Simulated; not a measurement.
# Sb3CuHf2, PBE: a self-consistent calculation at fixed positions

Program: an electronic-structure code (development build), plane waves with its own PAW datasets. The cell matches entry 1526691 of the Crystallography Open Database, at 0.973 times its volume per atom.

## Input

Lengths are in Å, energies in eV and positions fractional. Keys for the starting density, mixing and convergence are left out.

```yaml
crystal:
  lattice:
    - [3.885477, 0.0, 0.0]
    - [0.0, 3.885477, 0.0]
    - [0.0, 0.0, 8.515531]
  atoms:
    - { symbol: Sb, position: [0.5, 0.5, 0.0] }
    - { symbol: Cu, position: [0.0, 0.0, 0.0] }
    - { symbol: Hf, position: [0.0, 0.5, 0.734] }
    - { symbol: Hf, position: [0.5, 0.0, 0.266] }
    - { symbol: Sb, position: [0.0, 0.5, 0.382] }
    - { symbol: Sb, position: [0.5, 0.0, 0.618] }
kpoints:
  mp_grid: { grid: [5, 5, 2], shift: [0.5, 0.5, 0.5] }
magnetization:
  spin_polarized: false
scf:
  occupations: { method: fermi_dirac }
  lower_state_search: "off"
hamiltonian:
  pseudopotentials: { kind: paw }
  xc: pbe
basis:
  ecutwfc: 420
```

## Result

- Free energy: -57523.4529 eV per cell, -9587.2422 eV per atom (its zero depends on the PAW datasets)
- Energy extrapolated to zero smearing: -57523.4001 eV per cell
- Valence electrons: 116
- k-points at the start of the run: 6
- Spin: not polarised

Electrons near each atom are the smooth valence density's integral over a sphere (radii in Å: Sb 1.40, Cu 1.40, Hf 1.40). The spheres may overlap, only waves up to 11 Å⁻¹ are summed, and the values aren't ionic charges.

| Atom | Electrons |
|---|---|
| Sb 1 | 13.26 |
| Cu 2 | 18.56 |
| Hf 3 | 23.97 |
| Hf 4 | 23.97 |
| Sb 5 | 13.30 |
| Sb 6 | 13.30 |

Long-wave Fourier components of the smooth valence density, as its integral over the cell times exp(-iG·r), in electrons:

| h k l | d, Å | Re | Im |
|---|---|---|---|
| 0 0 1 | 8.515 | 6.77 | 0.00 |
| 0 0 2 | 4.258 | -11.2 | 0.00 |
| 0 1 0 | 3.885 | 5.33 | 0.00 |
| 1 0 0 | 3.885 | 5.33 | 0.00 |
| 0 1 1 | 3.535 | 5.49 | -24.4 |
| 0 1 -1 | 3.535 | 5.49 | 24.4 |
| 1 0 1 | 3.535 | 5.49 | 24.4 |
| 1 0 -1 | 3.535 | 5.49 | -24.4 |
| 0 1 2 | 2.870 | 5.73 | -10.3 |
| 0 1 -2 | 2.870 | 5.73 | 10.3 |
| 1 0 2 | 2.870 | 5.73 | 10.3 |
| 1 0 -2 | 2.870 | 5.73 | -10.3 |
| 0 0 3 | 2.838 | 42.9 | 0.00 |
| 1 1 0 | 2.747 | -26.8 | 0.00 |

This state isn't known to be the ground state.
